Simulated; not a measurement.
# Si2TbPd2, r2SCAN: a self-consistent calculation at fixed positions

Program: an electronic-structure code (development build), plane waves with its own PAW datasets. The cell is a known structure type with other elements put in, then strained and with its atoms displaced. It was generated, and needn't be a real material.

## Input

Lengths are in Å, energies in eV and positions fractional. Keys for the starting density, mixing and convergence are left out.

```yaml
crystal:
  lattice:
    - [0.042171, 4.077828, 0.112667]
    - [4.131726, 0.042171, -0.03406]
    - [2.129028, 1.920807, -4.99199]
  atoms:
    - { symbol: Si, position: [0.364957, 0.374595, 0.259905] }
    - { symbol: Si, position: [0.62433, 0.649287, 0.744405] }
    - { symbol: Tb, position: [0.996545, 0.007842, 0.999131] }
    - { symbol: Pd, position: [0.765053, 0.249372, 0.49689] }
    - { symbol: Pd, position: [0.242247, 0.748667, 0.496442] }
kpoints:
  mp_grid: { grid: [5, 5, 4], shift: [0.5, 0.5, 0.5] }
magnetization:
  spin_polarized: false
scf:
  occupations: { method: fermi_dirac, width: 0.1233 }
  lower_state_search: standard
hamiltonian:
  pseudopotentials: { kind: paw }
  xc: r2scan
basis:
  ecutwfc: 500
```

## Result

- Free energy: -25205.3626 eV per cell, -5041.0725 eV per atom (its zero depends on the PAW datasets)
- Energy extrapolated to zero smearing: -25205.2346 eV per cell
- Valence electrons: 63
- k-points at the start of the run: 50
- Spin: not polarised

Electrons near each atom are the smooth valence density's integral over a sphere (radii in Å: Si 1.40, Tb 1.40, Pd 1.40). The spheres may overlap, only waves up to 11 Å⁻¹ are summed, and the values aren't ionic charges.

| Atom | Electrons |
|---|---|
| Si 1 | 3.82 |
| Si 2 | 3.75 |
| Tb 3 | 16.77 |
| Pd 4 | 17.73 |
| Pd 5 | 17.72 |

Long-wave Fourier components of the smooth valence density, as the integral over the cell of the density times exp(-iG·r), in electrons:

| h k l | d, Å | Re | Im |
|---|---|---|---|
| 0 0 1 | 5.025 | -15.3 | -0.56 |
| 1 0 0 | 3.849 | 13.0 | 0.17 |
| 0 1 1 | 3.844 | 11.0 | -0.35 |
| 0 1 0 | 3.797 | 11.1 | -0.49 |
| 1 0 1 | 3.704 | 8.94 | 0.32 |
| 1 1 1 | 2.931 | -9.53 | -0.47 |
| 1 -1 0 | 2.870 | -9.50 | 1.67 |
| 1 0 -1 | 2.661 | 10.1 | 0.29 |
| 0 1 2 | 2.624 | 11.2 | -0.50 |
| 0 1 -1 | 2.580 | 11.1 | -0.62 |
| 1 1 0 | 2.563 | 30.1 | -0.60 |
| 1 -1 -1 | 2.549 | 30.0 | -0.36 |
| 1 0 2 | 2.519 | 12.2 | 0.36 |
| 0 0 2 | 2.513 | 28.5 | 0.97 |

This state isn't known to be the ground state. Spin polarisation was switched off, and a magnetic state may lie much lower.
